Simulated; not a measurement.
# Cd2Cu2F8, r2SCAN: a self-consistent calculation at fixed positions

Program: an electronic-structure code (development build), plane waves with its own PAW datasets. The cell matches entry 4030528 of the Crystallography Open Database, at 1.012 times its volume per atom.

## Input

Lengths are in Å, energies in eV and positions fractional. Keys for the starting density, mixing and convergence are left out.

```yaml
crystal:
  lattice:
    - [0.0, 5.348999, 0.0]
    - [5.348999, 0.0, 0.0]
    - [2.674499, 2.674499, -5.180337]
  atoms:
    - { symbol: Cd, position: [0.25, 0.25, 0.5] }
    - { symbol: Cd, position: [0.75, 0.75, 0.5] }
    - { symbol: Cu, position: [0.5, 0.0, 0.0] }
    - { symbol: Cu, position: [0.0, 0.5, 0.0] }
    - { symbol: F, position: [0.8101, 0.3101, 0.746] }
    - { symbol: F, position: [0.3101, 0.4439, 0.746] }
    - { symbol: F, position: [0.4439, 0.9439, 0.746] }
    - { symbol: F, position: [0.9439, 0.8101, 0.746] }
    - { symbol: F, position: [0.6899, 0.5561, 0.254] }
    - { symbol: F, position: [0.1899, 0.6899, 0.254] }
    - { symbol: F, position: [0.0561, 0.1899, 0.254] }
    - { symbol: F, position: [0.5561, 0.0561, 0.254] }
kpoints:
  mp_grid: { grid: [4, 4, 4], shift: [0.0, 0.0, 0.5] }
magnetization:
  spin_polarized: false
scf:
  occupations: { method: cold, width: 0.0121 }
  lower_state_search: "off"
hamiltonian:
  pseudopotentials: { kind: paw }
  xc: r2scan
basis:
  ecutwfc: 500
```

## Result

- Free energy: -36278.5015 eV per cell, -3023.2085 eV per atom (its zero depends on the PAW datasets)
- Energy extrapolated to zero smearing: -36278.5012 eV per cell
- Valence electrons: 134
- k-points at the start of the run: 11
- Spin: not polarised

Electrons near each atom are the smooth valence density's integral over a sphere (radii in Å: Cd 1.40, Cu 1.40, F 0.96). The spheres may overlap, only waves up to 11 Å⁻¹ are summed, and the values aren't ionic charges.

| Atom | Electrons |
|---|---|
| Cd 1 | 18.53 |
| Cd 2 | 18.53 |
| Cu 3 | 18.89 |
| Cu 4 | 18.89 |
| F 5 | 6.73 |
| F 6 | 6.73 |
| F 7 | 6.73 |
| F 8 | 6.73 |
| F 9 | 6.73 |
| F 10 | 6.73 |
| F 11 | 6.73 |
| F 12 | 6.73 |

Long-wave Fourier components of the smooth valence density, as its integral over the cell times exp(-iG·r), in electrons:

| h k l | d, Å | Re | Im |
|---|---|---|---|
| 0 0 1 | 5.180 | -1.47 | 0.00 |
| 1 1 1 | 3.782 | -9.06 | 0.00 |
| 1 -1 0 | 3.782 | -9.06 | 0.00 |
| 1 1 0 | 3.055 | -56.0 | 0.00 |
| 1 1 2 | 3.055 | -56.0 | 0.00 |
| 1 -1 1 | 3.055 | -56.0 | 0.00 |
| 1 -1 -1 | 3.055 | -56.0 | 0.00 |
| 0 2 1 | 2.675 | 24.7 | 0.00 |
| 2 0 1 | 2.675 | 24.7 | 0.00 |
| 0 0 2 | 2.590 | 11.0 | 0.00 |
| 0 2 2 | 2.377 | 3.64 | 0.00 |
| 2 0 2 | 2.377 | 3.64 | 0.00 |
| 0 2 0 | 2.377 | 3.64 | 0.00 |
| 2 0 0 | 2.377 | 3.64 | 0.00 |

This state isn't known to be the ground state.
